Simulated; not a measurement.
# O6H4Br4Mo2, PBE: a self-consistent calculation at fixed positions

Program: an electronic-structure code (development build), plane waves with its own PAW datasets. The cell is a crystal's, with a point defect. It was generated, and needn't be a real material.

## Input

Lengths are in Å, energies in eV and positions fractional. Keys for the starting density, mixing and convergence are left out.

```yaml
crystal:
  lattice:
    - [9.359804, 0.096918, -0.035851]
    - [0.040846, 3.910864, 0.005902]
    - [-0.026851, 0.010489, 6.921212]
  atoms:
    - { symbol: O, position: [0.13589, 0.216136, 0.043103] }
    - { symbol: H, position: [0.397584, 0.737869, 0.543472] }
    - { symbol: H, position: [0.887689, 0.253137, 0.036924] }
    - { symbol: H, position: [0.60825, 0.787534, 0.556027] }
    - { symbol: Br, position: [0.249689, 0.225126, 0.194698] }
    - { symbol: Br, position: [0.244636, 0.803986, 0.717147] }
    - { symbol: Br, position: [0.765785, 0.193961, 0.210561] }
    - { symbol: Br, position: [0.727952, 0.786498, 0.703691] }
    - { symbol: O, position: [0.999189, 0.742432, 0.232975] }
    - { symbol: H, position: [0.504317, 0.269301, 0.720002] }
    - { symbol: O, position: [0.986311, 0.255833, 0.500208] }
    - { symbol: O, position: [0.476429, 0.70497, 0.020552] }
    - { symbol: O, position: [0.018838, 0.286912, 0.93103] }
    - { symbol: O, position: [0.503508, 0.7336, 0.429023] }
    - { symbol: Mo, position: [0.001319, 0.303618, 0.252755] }
    - { symbol: Mo, position: [0.512956, 0.673994, 0.746361] }
kpoints:
  mp_grid: { grid: [2, 5, 3], shift: [0.0, 0.5, 0.0] }
magnetization:
  spin_polarized: false
scf:
  occupations: { method: fermi_dirac }
  lower_state_search: "off"
hamiltonian:
  pseudopotentials: { kind: paw }
  xc: pbe
basis:
  ecutwfc: 420
```

## Result

- Free energy: -24493.1931 eV per cell, -1530.8246 eV per atom (its zero depends on the PAW datasets)
- Energy extrapolated to zero smearing: -24493.0397 eV per cell
- Valence electrons: 96
- k-points at the start of the run: 16
- Spin: not polarised

Electrons near each atom are the smooth valence density's integral over a sphere (radii in Å: O 0.95, H 0.66, Br 1.40, Mo 1.40). The spheres may overlap, only waves up to 11 Å⁻¹ are summed, and the values aren't ionic charges.

| Atom | Electrons |
|---|---|
| O 1 | 6.35 |
| H 2 | 0.70 |
| H 3 | 0.65 |
| H 4 | 0.85 |
| Br 5 | 7.64 |
| Br 6 | 6.10 |
| Br 7 | 6.31 |
| Br 8 | 6.66 |
| O 9 | 5.79 |
| H 10 | 0.75 |
| O 11 | 5.66 |
| O 12 | 5.44 |
| O 13 | 5.73 |
| O 14 | 5.56 |
| Mo 15 | 14.42 |
| Mo 16 | 13.47 |

Long-wave Fourier components of the smooth valence density, as its integral over the cell times exp(-iG·r), in electrons:

| h k l | d, Å | Re | Im |
|---|---|---|---|
| 1 0 0 | 9.358 | 7.82 | -3.80 |
| 0 0 1 | 6.921 | 4.92 | -6.39 |
| 1 0 -1 | 5.585 | 6.49 | 19.9 |
| 1 0 1 | 5.544 | 3.87 | -32.3 |
| 2 0 0 | 4.679 | 29.0 | -5.98 |
| 0 1 0 | 3.910 | -5.75 | -0.09 |
| 2 0 -1 | 3.890 | -4.75 | 1.33 |
| 2 0 1 | 3.862 | 1.57 | -8.43 |
| 1 1 0 | 3.635 | -1.12 | -35.5 |
| 1 -1 0 | 3.582 | 5.65 | 34.4 |
| 0 0 2 | 3.461 | -13.8 | -6.14 |
| 0 1 1 | 3.409 | -20.6 | -9.07 |
| 0 1 -1 | 3.400 | 19.3 | -6.97 |
| 1 0 -2 | 3.254 | -0.13 | -3.68 |

This state isn't known to be the ground state.
